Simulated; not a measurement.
# TmRh2Ge2, PBE: a self-consistent calculation at fixed positions

Program: an electronic-structure code (development build), plane waves with its own PAW datasets. The cell is strained, with displaced atoms. It was generated, and needn't be a real material.

## Input

Lengths are in Å, energies in eV and positions fractional. Keys for the starting density, mixing and convergence are left out.

```yaml
crystal:
  lattice:
    - [-0.006622, 3.994456, -0.026528]
    - [3.962649, -0.006622, 0.023489]
    - [1.948735, 2.026984, -5.058673]
  atoms:
    - { symbol: Tm, position: [0.029867, 0.991218, 0.006509], spin: 2.0 }
    - { symbol: Rh, position: [0.770255, 0.217747, 0.478326], spin: 1.0 }
    - { symbol: Rh, position: [0.27293, 0.759184, 0.484442], spin: 1.0 }
    - { symbol: Ge, position: [0.390362, 0.381097, 0.238297], spin: 0.0 }
    - { symbol: Ge, position: [0.645834, 0.624665, 0.734523], spin: 0.0 }
kpoints:
  mp_grid: { grid: [5, 5, 4], shift: [0.0, 0.5, 0.0] }
magnetization:
  spin_polarized: true
scf:
  occupations: { method: fermi_dirac }
hamiltonian:
  pseudopotentials: { kind: paw }
  xc: pbe
basis:
  ecutwfc: 420
```

## Result

- Free energy: -34310.6882 eV per cell, -6862.1376 eV per atom (its zero depends on the PAW datasets)
- Energy extrapolated to zero smearing: -34310.5670 eV per cell
- Valence electrons: 85
- k-points at the start of the run: 51
- Spin: collinear
- Total spin moment of the cell: about 1.3 μB

Electrons near each atom are the smooth valence density's integral over a sphere (radii in Å: Tm 1.40, Rh 1.40, Ge 1.40). The spheres may overlap, only waves up to 11 Å⁻¹ are summed, and the values aren't ionic charges. The spin moments are the program's own, from other spheres that don't overlap.

| Atom | Electrons | Spin moment, μB |
|---|---|---|
| Tm 1 | 20.89 | 1.36 |
| Rh 2 | 16.77 | -0.01 |
| Rh 3 | 16.75 | -0.01 |
| Ge 4 | 13.74 | 0.00 |
| Ge 5 | 13.67 | 0.00 |

Long-wave Fourier components of the smooth valence density, as its integral over the cell times exp(-iG·r), in electrons:

| h k l | d, Å | Re | Im |
|---|---|---|---|
| 0 0 1 | 5.057 | -9.13 | -4.18 |
| 1 0 1 | 3.732 | 2.47 | -3.58 |
| 0 1 0 | 3.704 | 5.22 | 1.48 |
| 1 0 0 | 3.698 | 2.15 | -1.56 |
| 0 1 1 | 3.675 | -0.82 | -1.44 |
| 1 -1 0 | 2.818 | 13.5 | -1.24 |
| 1 1 1 | 2.808 | 13.5 | -4.57 |
| 1 0 2 | 2.593 | 25.5 | -3.20 |
| 0 1 -1 | 2.583 | 24.5 | 0.19 |
| 1 0 -1 | 2.560 | 26.4 | -4.56 |
| 0 1 2 | 2.553 | 29.9 | 2.52 |
| 0 0 2 | 2.528 | 14.4 | 0.07 |
| 1 -1 1 | 2.480 | 31.4 | -5.52 |
| 1 1 2 | 2.456 | 30.1 | 0.01 |

This state isn't known to be the ground state. An open f shell has many self-consistent states, and a run often ends in a higher one.
